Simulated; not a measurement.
# O8Fe4H4, a composed functional: a self-consistent calculation at fixed positions

Program: an electronic-structure code (development build), plane waves with its own PAW datasets. The cell matches entry 1011087 of the Crystallography Open Database, at 0.999 times its volume per atom.

## Input

Lengths are in Å, energies in eV and positions fractional. Keys for the starting density, mixing and convergence are left out.

```yaml
crystal:
  lattice:
    - [4.63767011, 0.0, 0.0]
    - [0.0, 9.99497868, 0.0]
    - [0.0, 0.0, 3.02847854]
  atoms:
    - { symbol: O, position: [0.25, 0.2917, 0.25] }
    - { symbol: O, position: [0.75, 0.7083, 0.75] }
    - { symbol: O, position: [0.75, 0.2083, 0.75] }
    - { symbol: O, position: [0.25, 0.7917, 0.25] }
    - { symbol: O, position: [0.75, 0.4583, 0.25] }
    - { symbol: O, position: [0.25, 0.5417, 0.75] }
    - { symbol: O, position: [0.25, 0.0417, 0.75] }
    - { symbol: O, position: [0.75, 0.9583, 0.25] }
    - { symbol: Fe, position: [0.53, 0.65, 0.25] }
    - { symbol: Fe, position: [0.47, 0.35, 0.75] }
    - { symbol: Fe, position: [0.03, 0.85, 0.75] }
    - { symbol: Fe, position: [0.97, 0.15, 0.25] }
    - { symbol: H, position: [0.0, 0.0, 0.0] }
    - { symbol: H, position: [0.0, 0.0, 0.5] }
    - { symbol: H, position: [0.5, 0.5, 0.0] }
    - { symbol: H, position: [0.5, 0.5, 0.5] }
kpoints:
  mp_grid: { grid: [4, 2, 6], shift: [0.0, 0.5, 0.0] }
magnetization:
  spin_polarized: false
scf:
  occupations: { method: fermi_dirac }
  lower_state_search: "off"
hamiltonian:
  pseudopotentials: { kind: paw }
  xc: { exchange: { slater: 0.66, rpw86: 0.34 }, correlation: pbe }
basis:
  ecutwfc: 420
```

## Result

- Free energy: -22219.7395 eV per cell, -1388.7337 eV per atom (its zero depends on the PAW datasets)
- Energy extrapolated to zero smearing: -22219.5301 eV per cell
- Valence electrons: 116
- k-points at the start of the run: 12
- Spin: not polarised

Electrons near each atom are the smooth valence density's integral over a sphere (radii in Å: O 0.95, Fe 1.40, H 0.66). The spheres may overlap, only waves up to 11 Å⁻¹ are summed, and the values aren't ionic charges.

| Atom | Electrons |
|---|---|
| O 1 | 5.55 |
| O 2 | 5.55 |
| O 3 | 5.55 |
| O 4 | 5.55 |
| O 5 | 5.44 |
| O 6 | 5.44 |
| O 7 | 5.44 |
| O 8 | 5.44 |
| Fe 9 | 16.34 |
| Fe 10 | 16.34 |
| Fe 11 | 16.34 |
| Fe 12 | 16.34 |
| H 13 | 0.70 |
| H 14 | 0.70 |
| H 15 | 0.70 |
| H 16 | 0.70 |

Long-wave Fourier components of the smooth valence density, as its integral over the cell times exp(-iG·r), in electrons:

| h k l | d, Å | Re | Im |
|---|---|---|---|
| 0 2 0 | 4.997 | -13.9 | 0.00 |
| 1 1 0 | 4.207 | 33.0 | 0.00 |
| 1 -1 0 | 4.207 | 33.0 | 0.00 |
| 1 2 0 | 3.399 | 8.63 | 0.00 |
| 1 -2 0 | 3.399 | -8.63 | 0.00 |
| 1 3 0 | 2.706 | -37.6 | 0.00 |
| 1 -3 0 | 2.706 | -37.6 | 0.00 |
| 0 2 1 | 2.590 | -23.8 | 0.00 |
| 0 2 -1 | 2.590 | 23.8 | 0.00 |
| 1 0 1 | 2.536 | 7.47 | 0.00 |
| 1 0 -1 | 2.536 | -7.47 | 0.00 |
| 0 4 0 | 2.499 | -15.7 | 0.00 |
| 1 1 1 | 2.458 | -31.6 | 0.00 |
| 1 1 -1 | 2.458 | 31.6 | 0.00 |

This state isn't known to be the ground state.
